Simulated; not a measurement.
# P2Cu2Th, r2SCAN +U: a self-consistent calculation at fixed positions

Program: an electronic-structure code (development build), plane waves with its own PAW datasets. The cell is a crystal's, with a point defect. It was generated, and needn't be a real material.

## Input

Lengths are in Å, energies in eV and positions fractional. Keys for the starting density, mixing and convergence are left out.

```yaml
crystal:
  lattice:
    - [1.931495, 3.363611, 0.05176]
    - [-2.082618, 3.450862, 0.099116]
    - [-0.076053, 0.139897, 6.506609]
  atoms:
    - { symbol: P, position: [0.36239, 0.307515, 0.283262] }
    - { symbol: Cu, position: [0.74273, 0.64606, 0.72616], spin: 1.0 }
    - { symbol: P, position: [0.291613, 0.284565, 0.660126] }
    - { symbol: Cu, position: [0.715473, 0.698476, 0.350323], spin: 1.0 }
    - { symbol: Th, position: [0.973439, 0.048164, 0.970738] }
kpoints:
  mp_grid: { grid: [5, 5, 3], shift: [0.5, 0.0, 0.0] }
magnetization:
  spin_polarized: true
scf:
  occupations: { method: methfessel_paxton, width: 0.0141 }
  lower_state_search: "off"
hamiltonian:
  pseudopotentials: { kind: paw }
  xc: r2scan
  hubbard:
    projectors: all-electron-ortho-atomic
    sites: [{ species: Cu, l: d, u_eff: 3.18 }]
basis:
  ecutwfc: 500
```

## Result

- Free energy: -28025.5353 eV per cell, -5605.1071 eV per atom (its zero depends on the PAW datasets)
- Energy extrapolated to zero smearing: -28025.5353 eV per cell
- Valence electrons: 60
- k-points at the start of the run: 38
- Spin: collinear, with every site's spin moment under 0.01 μB

Electrons near each atom are the smooth valence density's integral over a sphere (radii in Å: P 1.39, Cu 1.40, Th 1.40). The spheres may overlap, only waves up to 11 Å⁻¹ are summed, and the values aren't ionic charges.

| Atom | Electrons |
|---|---|
| P 1 | 4.82 |
| Cu 2 | 19.41 |
| P 3 | 5.12 |
| Cu 4 | 18.84 |
| Th 5 | 8.64 |

Long-wave Fourier components of the smooth valence density, as its integral over the cell times exp(-iG·r), in electrons:

| h k l | d, Å | Re | Im |
|---|---|---|---|
| 0 0 1 | 6.501 | -7.14 | 4.34 |
| 0 1 0 | 3.522 | -11.0 | 21.0 |
| 1 1 0 | 3.402 | -23.3 | -15.5 |
| 1 0 0 | 3.392 | -1.32 | 27.3 |
| 0 0 2 | 3.250 | -17.9 | 10.6 |
| 0 1 1 | 3.152 | 8.17 | -14.0 |
| 1 1 1 | 3.069 | 18.2 | 3.79 |
| 0 1 -1 | 3.044 | 8.19 | -5.68 |
| 1 0 1 | 3.010 | 3.19 | -5.36 |
| 1 0 -1 | 3.004 | 8.86 | -12.1 |
| 1 1 -1 | 2.963 | 9.28 | 5.30 |
| 0 1 2 | 2.440 | 2.26 | -13.7 |
| 1 1 2 | 2.402 | 19.9 | 2.44 |
| 1 0 2 | 2.350 | -4.94 | -16.5 |

This state isn't known to be the ground state.
